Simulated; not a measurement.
# Fe2Cr4S8, PBEsol: a self-consistent calculation at fixed positions

Program: an electronic-structure code (development build), plane waves with its own PAW datasets. The cell is a slab in vacuum. It was generated, and needn't be a real material.

## Input

Lengths are in Å, energies in eV and positions fractional. Keys for the starting density, mixing and convergence are left out.

```yaml
crystal:
  lattice:
    - [7.001423, 0.0, 0.0]
    - [3.317923, 6.048121, 0.0]
    - [0.0, 0.0, 14.676944]
  atoms:
    - { symbol: Fe, position: [0.284255, 0.316774, 0.318395], spin: 4.0 }
    - { symbol: Fe, position: [0.253284, 0.274854, 0.020481], spin: -4.0 }
    - { symbol: Cr, position: [0.820206, 0.753713, 0.163523], spin: 3.0 }
    - { symbol: Cr, position: [0.805571, 0.260196, 0.162794], spin: -3.0 }
    - { symbol: Cr, position: [0.285644, 0.790745, 0.177215], spin: 3.0 }
    - { symbol: Cr, position: [0.00816, 0.946157, 0.362011], spin: -3.0 }
    - { symbol: S, position: [0.450722, 0.476085, 0.066493] }
    - { symbol: S, position: [0.120091, 0.632864, 0.254044] }
    - { symbol: S, position: [0.903027, 0.44729, 0.071496] }
    - { symbol: S, position: [0.930748, 0.965459, 0.097729] }
    - { symbol: S, position: [0.464367, 0.905086, 0.081435] }
    - { symbol: S, position: [0.109336, 0.095776, 0.262165] }
    - { symbol: S, position: [0.630448, 0.626852, 0.249596] }
    - { symbol: S, position: [0.633631, 0.124328, 0.268656] }
kpoints:
  mp_grid: { grid: [3, 3, 1], shift: [0.5, 0.5, 0.0] }
magnetization:
  spin_polarized: true
scf:
  occupations: { method: gaussian, width: 0.1872 }
hamiltonian:
  pseudopotentials: { kind: paw }
  xc: pbesol
basis:
  ecutwfc: 420
```

## Result

- Free energy: -29373.1716 eV per cell, -2098.0837 eV per atom (its zero depends on the PAW datasets)
- Energy extrapolated to zero smearing: -29373.0917 eV per cell
- Valence electrons: 136
- k-points at the start of the run: 5
- Spin: collinear
- Total spin moment of the cell: about -4.0 μB

Electrons near each atom are the smooth valence density's integral over a sphere (radii in Å: Fe 1.40, Cr 1.40, S 1.32). The spheres may overlap, only waves up to 11 Å⁻¹ are summed, and the values aren't ionic charges. The spin moments are the program's own, from other spheres that don't overlap.

| Atom | Electrons | Spin moment, μB |
|---|---|---|
| Fe 1 | 15.43 | 2.80 |
| Fe 2 | 15.12 | 3.17 |
| Cr 3 | 13.68 | -2.20 |
| Cr 4 | 13.89 | -1.99 |
| Cr 5 | 13.76 | -2.28 |
| Cr 6 | 13.21 | -3.08 |
| S 7 | 5.18 | 0.21 |
| S 8 | 5.64 | 0.09 |
| S 9 | 5.47 | 0.11 |
| S 10 | 5.66 | 0.04 |
| S 11 | 5.31 | 0.15 |
| S 12 | 5.63 | 0.09 |
| S 13 | 5.34 | 0.07 |
| S 14 | 5.31 | 0.13 |

Long-wave Fourier components of the smooth valence density, as its integral over the cell times exp(-iG·r), in electrons:

| h k l | d, Å | Re | Im |
|---|---|---|---|
| 0 0 1 | 14.677 | 39.7 | -96.8 |
| 0 0 2 | 7.338 | -26.8 | -28.1 |
| 1 0 0 | 6.138 | 15.3 | -15.1 |
| 0 1 0 | 6.048 | 6.27 | -8.78 |
| 1 1 0 | 5.980 | 1.00 | 7.09 |
| 1 0 1 | 5.663 | -8.80 | -12.5 |
| 1 0 -1 | 5.663 | 0.09 | 13.0 |
| 0 1 1 | 5.592 | -5.96 | -11.2 |
| 0 1 -1 | 5.592 | -9.67 | 2.80 |
| 1 1 1 | 5.538 | -4.69 | -16.9 |
| 1 1 -1 | 5.538 | -15.4 | 1.12 |
| 0 0 3 | 4.892 | 5.56 | -6.38 |
| 1 0 2 | 4.708 | 13.6 | -3.53 |
| 1 0 -2 | 4.708 | -23.6 | -10.6 |

This state isn't known to be the ground state.
